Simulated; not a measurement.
# BaC2, r2SCAN: a self-consistent calculation at fixed positions

Program: an electronic-structure code (development build), plane waves with its own PAW datasets. The cell is a known structure type with other elements put in, at an estimated volume. It was generated, and needn't be a real material.

## Input

Lengths are in Å, energies in eV and positions fractional. Keys for the starting density, mixing and convergence are left out.

```yaml
crystal:
  lattice:
    - [0.0, 2.942211, 2.942211]
    - [2.942211, 0.0, 2.942211]
    - [2.942211, 2.942211, 0.0]
  atoms:
    - { symbol: Ba, position: [0.0, 0.0, 0.0] }
    - { symbol: C, position: [0.25, 0.25, 0.25] }
    - { symbol: C, position: [0.75, 0.75, 0.75] }
kpoints:
  mp_grid: { grid: [5, 5, 5], shift: [0.0, 0.0, 0.0] }
magnetization:
  spin_polarized: false
scf:
  occupations: { method: cold, width: 0.0511 }
  lower_state_search: "off"
hamiltonian:
  pseudopotentials: { kind: paw }
  xc: r2scan
basis:
  ecutwfc: 500
```

## Result

- Free energy: -6458.1767 eV per cell, -2152.7256 eV per atom (its zero depends on the PAW datasets)
- Energy extrapolated to zero smearing: -6458.1761 eV per cell
- Valence electrons: 18
- k-points at the start of the run: 10
- Spin: not polarised

Electrons near each atom are the smooth valence density's integral over a sphere (radii in Å: Ba 1.40, C 1.06). The spheres may overlap, only waves up to 11 Å⁻¹ are summed, and the values aren't ionic charges.

| Atom | Electrons |
|---|---|
| Ba 1 | 7.70 |
| C 2 | 3.28 |
| C 3 | 3.28 |

Long-wave Fourier components of the smooth valence density, as its integral over the cell times exp(-iG·r), in electrons:

| h k l | d, Å | Re | Im |
|---|---|---|---|
| 0 0 1 | 3.397 | 4.26 | 0.00 |
| 0 1 0 | 3.397 | 4.26 | 0.00 |
| 1 0 0 | 3.397 | 4.26 | 0.00 |
| 1 1 1 | 3.397 | 4.26 | 0.00 |
| 0 1 1 | 2.942 | -1.09 | 0.00 |
| 1 0 1 | 2.942 | -1.09 | 0.00 |
| 1 1 0 | 2.942 | -1.09 | 0.00 |
| 0 1 -1 | 2.080 | 3.53 | 0.00 |
| 1 0 -1 | 2.080 | 3.53 | 0.00 |
| 1 1 2 | 2.080 | 3.53 | 0.00 |
| 1 -1 0 | 2.080 | 3.53 | 0.00 |
| 1 2 1 | 2.080 | 3.53 | 0.00 |
| 2 1 1 | 2.080 | 3.53 | 0.00 |
| 0 1 2 | 1.774 | 0.32 | 0.00 |

This state isn't known to be the ground state.
